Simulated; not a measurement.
# V2Cl6, a composed functional: a self-consistent calculation at fixed positions

Program: an electronic-structure code (development build), plane waves with its own PAW datasets. The cell is a slab in vacuum. It was generated, and needn't be a real material. It carries a charge of +1 e.

## Input

Lengths are in Å, energies in eV and positions fractional. Keys for the starting density, mixing and convergence are left out.

```yaml
crystal:
  lattice:
    - [6.005182, 0.0, 0.0]
    - [3.101757, 5.236268, 0.0]
    - [0.0, 0.0, 15.145591]
  atoms:
    - { symbol: V, position: [0.292023, 0.270614, 0.059998], spin: 2.0 }
    - { symbol: V, position: [0.649311, 0.615469, 0.025998], spin: 2.0 }
    - { symbol: Cl, position: [0.972236, 0.320532, 0.151192], spin: 0.0 }
    - { symbol: Cl, position: [0.652772, 0.940012, 0.127038], spin: 0.0 }
    - { symbol: Cl, position: [0.284948, 0.660555, 0.133741], spin: 0.0 }
    - { symbol: Cl, position: [0.609311, 0.330142, 0.327559], spin: 0.0 }
    - { symbol: Cl, position: [0.000194, 0.596699, 0.343299], spin: 0.0 }
    - { symbol: Cl, position: [0.297227, 0.940774, 0.33886], spin: 0.0 }
kpoints:
  mp_grid: { grid: [4, 4, 1], shift: [0.0, 0.0, 0.0] }
magnetization:
  spin_polarized: true
scf:
  occupations: { method: fermi_dirac }
hamiltonian:
  pseudopotentials: { kind: paw }
  xc: { exchange: { pbe: 0.59, b88: 0.41 }, correlation: pbe }
total_charge: 1
basis:
  ecutwfc: 420
```

## Result

- Free energy: -12311.6121 eV per cell, -1538.9515 eV per atom (its zero depends on the PAW datasets)
- Energy extrapolated to zero smearing: -12311.4719 eV per cell
- Valence electrons: 67
- k-points at the start of the run: 10
- Spin: collinear
- Total spin moment of the cell: about 3.0 μB

Electrons near each atom are the smooth valence density's integral over a sphere (radii in Å: V 1.40, Cl 1.28). The spheres may overlap, only waves up to 11 Å⁻¹ are summed, and the values aren't ionic charges. The spin moments are the program's own, from other spheres that don't overlap.

| Atom | Electrons | Spin moment, μB |
|---|---|---|
| V 1 | 11.87 | 2.14 |
| V 2 | 11.58 | 2.65 |
| Cl 3 | 6.15 | -0.08 |
| Cl 4 | 6.17 | -0.06 |
| Cl 5 | 6.08 | -0.08 |
| Cl 6 | 5.80 | -0.93 |
| Cl 7 | 5.79 | -0.96 |
| Cl 8 | 5.79 | -0.95 |

Long-wave Fourier components of the smooth valence density, as the integral over the cell of the density times exp(-iG·r), in electrons:

| h k l | d, Å | Re | Im |
|---|---|---|---|
| 0 0 1 | 15.146 | 26.5 | -39.6 |
| 0 0 2 | 7.573 | 7.94 | -14.3 |
| 1 1 0 | 5.252 | -10.8 | -7.25 |
| 0 1 0 | 5.236 | -11.6 | -1.44 |
| 1 0 0 | 5.167 | -8.37 | -3.49 |
| 0 0 3 | 5.048 | 16.0 | -24.5 |
| 1 1 1 | 4.962 | -12.0 | -2.82 |
| 1 1 -1 | 4.962 | -9.50 | -9.41 |
| 0 1 1 | 4.949 | -9.54 | 2.32 |
| 0 1 -1 | 4.949 | -5.99 | -5.70 |
| 1 0 1 | 4.890 | -12.3 | 1.51 |
| 1 0 -1 | 4.890 | -4.94 | -1.37 |
| 1 1 2 | 4.316 | -9.29 | 2.50 |
| 1 1 -2 | 4.316 | -8.26 | -13.2 |

This state isn't known to be the ground state.
